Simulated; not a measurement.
# La2Ge4Sn2Li, PBE: a self-consistent calculation at fixed positions

Program: an electronic-structure code (development build), plane waves with its own PAW datasets. The cell is a known structure type with other elements put in, then strained and with its atoms displaced. It was generated, and needn't be a real material.

## Input

Lengths are in Å, energies in eV and positions fractional. Keys for the starting density, mixing and convergence are left out.

```yaml
crystal:
  lattice:
    - [4.435099, -0.015534, 0.009388]
    - [2.257014, -11.189393, -0.021874]
    - [-0.009896, -0.011023, -4.636525]
  atoms:
    - { symbol: La, position: [0.097775, 0.652494, 0.999562] }
    - { symbol: La, position: [0.817713, 0.323182, 0.98708] }
    - { symbol: Ge, position: [0.058999, 0.890284, 0.533256] }
    - { symbol: Ge, position: [0.949628, 0.109375, 0.534167] }
    - { symbol: Ge, position: [0.434481, 0.135214, 0.992856] }
    - { symbol: Ge, position: [0.562614, 0.872989, 0.962444] }
    - { symbol: Sn, position: [0.246088, 0.432602, 0.511627] }
    - { symbol: Sn, position: [0.67295, 0.583486, 0.493998] }
    - { symbol: Li, position: [0.006239, 0.002183, 0.971249] }
kpoints:
  mp_grid: { grid: [4, 2, 4], shift: [0.5, 0.0, 0.5] }
magnetization:
  spin_polarized: false
scf:
  occupations: { method: fermi_dirac }
  lower_state_search: "off"
hamiltonian:
  pseudopotentials: { kind: paw }
  xc: pbe
basis:
  ecutwfc: 420
```

## Result

- Free energy: -41936.0863 eV per cell, -4659.5651 eV per atom (its zero depends on the PAW datasets)
- Energy extrapolated to zero smearing: -41936.0262 eV per cell
- Valence electrons: 109
- k-points at the start of the run: 16
- Spin: not polarised

Electrons near each atom are the smooth valence density's integral over a sphere (radii in Å: La 1.40, Ge 1.40, Sn 1.40, Li 1.40). The spheres may overlap, only waves up to 11 Å⁻¹ are summed, and the values aren't ionic charges.

| Atom | Electrons |
|---|---|
| La 1 | 8.21 |
| La 2 | 8.23 |
| Ge 3 | 12.74 |
| Ge 4 | 12.76 |
| Ge 5 | 12.70 |
| Ge 6 | 12.61 |
| Sn 7 | 12.37 |
| Sn 8 | 12.39 |
| Li 9 | 3.16 |

Long-wave Fourier components of the smooth valence density, as its integral over the cell times exp(-iG·r), in electrons:

| h k l | d, Å | Re | Im |
|---|---|---|---|
| 0 1 0 | 11.181 | 8.18 | -0.08 |
| 0 2 0 | 5.591 | 11.5 | -2.50 |
| 0 0 1 | 4.636 | -5.51 | 9.57 |
| 1 1 0 | 4.356 | 1.97 | 0.11 |
| 1 0 0 | 4.344 | 6.04 | 0.08 |
| 0 1 1 | 4.290 | 11.8 | 3.59 |
| 0 1 -1 | 4.276 | 12.8 | -7.82 |
| 1 2 0 | 3.823 | 9.13 | -2.67 |
| 1 -1 0 | 3.800 | 7.30 | 1.13 |
| 0 3 0 | 3.727 | -17.2 | 4.14 |
| 0 2 1 | 3.577 | -22.3 | 1.17 |
| 0 2 -1 | 3.561 | -16.1 | -1.10 |
| 1 1 -1 | 3.180 | -27.7 | 0.86 |
| 1 0 -1 | 3.178 | -25.3 | 0.48 |

This state isn't known to be the ground state.
